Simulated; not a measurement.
# YbS2Rb, a composed functional: a self-consistent calculation at fixed positions

Program: an electronic-structure code (development build), plane waves with its own PAW datasets. The cell is strained, with displaced atoms. It was generated, and needn't be a real material.

## Input

Lengths are in Å, energies in eV and positions fractional. Keys for the starting density, mixing and convergence are left out.

```yaml
crystal:
  lattice:
    - [1.999181, 3.443708, -0.032488]
    - [-1.980541, 3.432946, -0.024337]
    - [-0.021677, -2.354467, 7.532817]
  atoms:
    - { symbol: Yb, position: [0.522858, 0.515185, 0.505569] }
    - { symbol: S, position: [0.196394, 0.256783, 0.687826] }
    - { symbol: S, position: [0.765438, 0.762333, 0.300239] }
    - { symbol: Rb, position: [0.023097, 0.998816, 0.001374] }
kpoints:
  mp_grid: { grid: [5, 5, 3], shift: [0.5, 0.0, 0.5] }
magnetization:
  spin_polarized: false
scf:
  occupations: { method: fermi_dirac }
  lower_state_search: "off"
hamiltonian:
  pseudopotentials: { kind: paw }
  xc: { exchange: { b88: 0.31, rpw86: 0.69 }, correlation: pbe }
basis:
  ecutwfc: 420
```

## Result

- Free energy: -18982.0587 eV per cell, -4745.5147 eV per atom (its zero depends on the PAW datasets)
- Energy extrapolated to zero smearing: -18981.9528 eV per cell
- Valence electrons: 45
- k-points at the start of the run: 38
- Spin: not polarised

Electrons near each atom are the smooth valence density's integral over a sphere (radii in Å: Yb 1.40, S 1.32, Rb 1.40). The spheres may overlap, only waves up to 11 Å⁻¹ are summed, and the values aren't ionic charges.

| Atom | Electrons |
|---|---|
| Yb 1 | 22.04 |
| S 2 | 5.44 |
| S 3 | 5.37 |
| Rb 4 | 7.50 |

Long-wave Fourier components of the smooth valence density, as the integral over the cell of the density times exp(-iG·r), in electrons:

| h k l | d, Å | Re | Im |
|---|---|---|---|
| 0 0 1 | 7.513 | -18.2 | 0.55 |
| 0 0 2 | 3.756 | 17.9 | -1.80 |
| 1 1 -1 | 3.407 | -11.5 | 2.96 |
| 1 0 0 | 3.407 | -11.1 | 1.98 |
| 0 1 0 | 3.395 | -12.4 | 1.68 |
| 1 0 -1 | 3.312 | 15.6 | -3.05 |
| 0 1 -1 | 3.291 | 16.0 | -0.39 |
| 1 1 0 | 3.273 | 15.3 | -5.08 |
| 1 1 -2 | 2.957 | 24.8 | -3.30 |
| 1 0 1 | 2.928 | 24.2 | -2.77 |
| 0 1 1 | 2.928 | 24.9 | -2.20 |
| 1 0 -2 | 2.757 | -9.65 | 0.79 |
| 0 1 -2 | 2.739 | -8.93 | 0.09 |
| 1 1 1 | 2.712 | -8.76 | 3.90 |

This state isn't known to be the ground state.
